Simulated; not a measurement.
# Rb2Cd4Tb2, PBE: a self-consistent calculation at fixed positions

Program: an electronic-structure code (development build), plane waves with its own PAW datasets. The cell is a known structure type with other elements put in, at an estimated volume. It was generated, and needn't be a real material.

## Input

Lengths are in Å, energies in eV and positions fractional. Keys for the starting density, mixing and convergence are left out.

```yaml
crystal:
  lattice:
    - [3.91405374, 0.0, 0.0]
    - [-3.91405273, 6.77934353, 0.0]
    - [-1.95702637, 1.12989093, 7.27324489]
  atoms:
    - { symbol: Rb, position: [0.0, 0.0, 0.0] }
    - { symbol: Rb, position: [0.0, 0.5, 0.0] }
    - { symbol: Cd, position: [0.223, 0.3885, 0.669] }
    - { symbol: Cd, position: [0.223, 0.8885, 0.669] }
    - { symbol: Cd, position: [0.777, 0.1115, 0.331] }
    - { symbol: Cd, position: [0.777, 0.6115, 0.331] }
    - { symbol: Tb, position: [0.5, 0.25, 0.5] }
    - { symbol: Tb, position: [0.5, 0.75, 0.5] }
kpoints:
  mp_grid: { grid: [5, 3, 3], shift: [0.0, 0.0, 0.5] }
magnetization:
  spin_polarized: true
scf:
  occupations: { method: fermi_dirac }
hamiltonian:
  pseudopotentials: { kind: paw }
  xc: pbe
basis:
  ecutwfc: 420
```

## Result

- Free energy: -59430.0474 eV per cell, -7428.7559 eV per atom (its zero depends on the PAW datasets)
- Energy extrapolated to zero smearing: -59429.8097 eV per cell
- Valence electrons: 136
- k-points at the start of the run: 23 (the crystal's symmetry wasn't imposed)
- Spin: collinear
- Total spin moment of the cell: about -0.1 μB

Electrons near each atom are the smooth valence density's integral over a sphere (radii in Å: Rb 1.40, Cd 1.40, Tb 1.40). The spheres may overlap, only waves up to 11 Å⁻¹ are summed, and the values aren't ionic charges. The spin moments are the program's own, from other spheres that don't overlap.

| Atom | Electrons | Spin moment, μB |
|---|---|---|
| Rb 1 | 7.55 | 0.00 |
| Rb 2 | 7.55 | 0.00 |
| Cd 3 | 19.18 | -0.01 |
| Cd 4 | 19.18 | 0.01 |
| Cd 5 | 19.18 | -0.01 |
| Cd 6 | 19.18 | 0.01 |
| Tb 7 | 17.39 | -5.85 |
| Tb 8 | 17.39 | 5.86 |

Long-wave Fourier components of the smooth valence density, as its integral over the cell times exp(-iG·r), in electrons:

| h k l | d, Å | Re | Im |
|---|---|---|---|
| 0 0 1 | 7.273 | -55.2 | 0.00 |
| 0 0 2 | 3.637 | 4.90 | 0.00 |
| 0 2 0 | 3.349 | -5.62 | 0.00 |
| 1 0 0 | 3.349 | -5.61 | 0.00 |
| 1 -2 -1 | 3.349 | -5.61 | 0.00 |
| 0 2 1 | 3.237 | -19.7 | 0.00 |
| 1 0 -1 | 3.237 | -19.7 | 0.00 |
| 1 -2 0 | 3.237 | -19.7 | 0.00 |
| 0 2 -1 | 2.879 | 70.7 | 0.00 |
| 1 0 1 | 2.879 | 70.7 | 0.00 |
| 1 -2 -2 | 2.879 | 70.7 | 0.00 |
| 0 2 2 | 2.677 | 23.0 | 0.00 |
| 1 0 -2 | 2.677 | 23.0 | 0.00 |
| 1 -2 1 | 2.677 | 23.0 | 0.00 |

This state isn't known to be the ground state. An open f shell has many self-consistent states, and a run often ends in a higher one.
